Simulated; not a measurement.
# Ho2Cs2Se6Zn2, r2SCAN +U: a self-consistent calculation at fixed positions

Program: an electronic-structure code (development build), plane waves with its own PAW datasets. The cell matches entry 4317673 of the Crystallography Open Database, at 1.035 times its volume per atom.

## Input

Lengths are in Å, energies in eV and positions fractional. Keys for the starting density, mixing and convergence are left out.

```yaml
crystal:
  lattice:
    - [4.175634, 0.0, 0.0]
    - [2.087817, -7.999209, 0.0]
    - [0.0, 0.0, -11.024482]
  atoms:
    - { symbol: Ho, position: [0.0, 0.0, 0.0] }
    - { symbol: Ho, position: [0.0, 0.0, 0.5] }
    - { symbol: Cs, position: [0.74104, 0.51792, 0.75] }
    - { symbol: Cs, position: [0.25896, 0.48208, 0.25] }
    - { symbol: Se, position: [0.38157, 0.23686, 0.94264] }
    - { symbol: Se, position: [0.61843, 0.76314, 0.44264] }
    - { symbol: Se, position: [0.61843, 0.76314, 0.05736] }
    - { symbol: Se, position: [0.38157, 0.23686, 0.55736] }
    - { symbol: Se, position: [0.05452, 0.89096, 0.75] }
    - { symbol: Se, position: [0.94548, 0.10904, 0.25] }
    - { symbol: Zn, position: [0.45965, 0.0807, 0.75] }
    - { symbol: Zn, position: [0.54035, 0.9193, 0.25] }
kpoints:
  mp_grid: { grid: [5, 3, 2], shift: [0.0, 0.5, 0.0] }
magnetization:
  spin_polarized: false
scf:
  occupations: { method: fermi_dirac }
hamiltonian:
  pseudopotentials: { kind: paw }
  xc: r2scan
  hubbard:
    projectors: all-electron-ortho-atomic
    sites: [{ species: Ho, l: f, u_eff: 2.85 }]
basis:
  ecutwfc: 500
```

## Result

- Free energy: -73564.9124 eV per cell, -6130.4094 eV per atom (its zero depends on the PAW datasets)
- Energy extrapolated to zero smearing: -73564.8826 eV per cell
- Valence electrons: 180
- k-points at the start of the run: 16 (the crystal's symmetry wasn't imposed)
- Spin: not polarised

Electrons near each atom are the smooth valence density's integral over a sphere (radii in Å: Ho 1.40, Cs 1.40, Se 1.40, Zn 1.40). The spheres may overlap, only waves up to 11 Å⁻¹ are summed, and the values aren't ionic charges.

| Atom | Electrons |
|---|---|
| Ho 1 | 18.73 |
| Ho 2 | 18.73 |
| Cs 3 | 6.70 |
| Cs 4 | 6.70 |
| Se 5 | 15.10 |
| Se 6 | 15.10 |
| Se 7 | 15.10 |
| Se 8 | 15.10 |
| Se 9 | 15.16 |
| Se 10 | 15.16 |
| Zn 11 | 11.26 |
| Zn 12 | 11.26 |

Eigenvalues of the Hubbard occupation matrices (for one spin):

- Ho 1 4f: 0.06 0.11 1.00 1.00 1.00 1.00 1.00
- Ho 2 4f: 0.06 0.11 1.00 1.00 1.00 1.00 1.00

Long-wave Fourier components of the smooth valence density, as its integral over the cell times exp(-iG·r), in electrons:

| h k l | d, Å | Re | Im |
|---|---|---|---|
| 0 1 0 | 7.999 | 71.7 | 0.00 |
| 0 1 1 | 6.474 | 11.2 | 0.00 |
| 0 1 -1 | 6.474 | -11.2 | 0.00 |
| 0 0 2 | 5.512 | 16.6 | 0.00 |
| 0 1 2 | 4.539 | 8.99 | 0.00 |
| 0 1 -2 | 4.539 | 8.99 | 0.00 |
| 1 0 0 | 4.040 | -1.03 | 0.00 |
| 1 1 0 | 4.040 | -1.03 | 0.00 |
| 0 2 0 | 4.000 | 5.33 | 0.00 |
| 1 0 1 | 3.794 | 16.3 | 0.00 |
| 1 0 -1 | 3.794 | -16.3 | 0.00 |
| 1 1 1 | 3.794 | -16.3 | 0.00 |
| 1 1 -1 | 3.794 | 16.3 | 0.00 |
| 0 2 1 | 3.760 | -3.70 | 0.00 |

This state isn't known to be the ground state.
